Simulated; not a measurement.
# Mg8Eu4, PBEsol: a self-consistent calculation at fixed positions

Program: an electronic-structure code (development build), plane waves with its own PAW datasets. The cell matches entry 1536926 of the Crystallography Open Database, at 0.961 times its volume per atom.

## Input

Lengths are in Å, energies in eV and positions fractional. Keys for the starting density, mixing and convergence are left out.

```yaml
crystal:
  lattice:
    - [6.30377773, 0.0, 0.0]
    - [-3.15188887, 5.45923119, 0.0]
    - [0.0, 0.0, 10.18668455]
  atoms:
    - { symbol: Mg, position: [0.8326, 0.6652, 0.25] }
    - { symbol: Mg, position: [0.1674, 0.8326, 0.75] }
    - { symbol: Mg, position: [0.3348, 0.1674, 0.25] }
    - { symbol: Mg, position: [0.1674, 0.3348, 0.75] }
    - { symbol: Mg, position: [0.8326, 0.1674, 0.25] }
    - { symbol: Mg, position: [0.6652, 0.8326, 0.75] }
    - { symbol: Eu, position: [0.3333, 0.6667, 0.06016] }
    - { symbol: Eu, position: [0.6666, 0.3333, 0.56016] }
    - { symbol: Eu, position: [0.3333, 0.6667, 0.43984] }
    - { symbol: Eu, position: [0.6667, 0.3334, 0.93984] }
    - { symbol: Mg, position: [0.0, 0.0, 0.0] }
    - { symbol: Mg, position: [0.0, 0.0, 0.5] }
kpoints:
  mp_grid: { grid: [4, 4, 2], shift: [0.0, 0.0, 0.0] }
magnetization:
  spin_polarized: false
scf:
  occupations: { method: fermi_dirac }
  lower_state_search: "off"
hamiltonian:
  pseudopotentials: { kind: paw }
  xc: pbesol
basis:
  ecutwfc: 420
```

## Result

- Free energy: -49928.7450 eV per cell, -4160.7287 eV per atom (its zero depends on the PAW datasets)
- Energy extrapolated to zero smearing: -49926.8907 eV per cell
- Valence electrons: 148
- k-points at the start of the run: 14
- Spin: not polarised

Electrons near each atom are the smooth valence density's integral over a sphere (radii in Å: Mg 1.40, Eu 1.40). The spheres may overlap, only waves up to 11 Å⁻¹ are summed, and the values aren't ionic charges.

| Atom | Electrons |
|---|---|
| Mg 1 | 8.88 |
| Mg 2 | 8.87 |
| Mg 3 | 8.88 |
| Mg 4 | 8.88 |
| Mg 5 | 8.87 |
| Mg 6 | 8.88 |
| Eu 7 | 14.68 |
| Eu 8 | 14.68 |
| Eu 9 | 14.68 |
| Eu 10 | 14.68 |
| Mg 11 | 8.88 |
| Mg 12 | 8.88 |

Long-wave Fourier components of the smooth valence density, as its integral over the cell times exp(-iG·r), in electrons:

| h k l | d, Å | Re | Im |
|---|---|---|---|
| 1 -1 0 | 5.459 | -1.68 | -0.01 |
| 0 1 0 | 5.459 | -1.67 | 0.00 |
| 1 0 0 | 5.459 | -1.67 | 0.00 |
| 0 0 2 | 5.093 | 4.75 | 0.00 |
| 1 -1 1 | 4.812 | 1.93 | 0.01 |
| 1 -1 -1 | 4.812 | -1.93 | -0.01 |
| 0 1 1 | 4.812 | 1.93 | 0.00 |
| 0 1 -1 | 4.812 | -1.94 | 0.01 |
| 1 0 1 | 4.812 | -1.93 | 0.00 |
| 1 0 -1 | 4.812 | 1.94 | 0.01 |
| 1 -1 2 | 3.724 | -8.43 | -0.01 |
| 1 -1 -2 | 3.724 | -8.43 | -0.01 |
| 0 1 2 | 3.724 | -8.43 | 0.00 |
| 0 1 -2 | 3.724 | -8.42 | 0.01 |

This state isn't known to be the ground state.
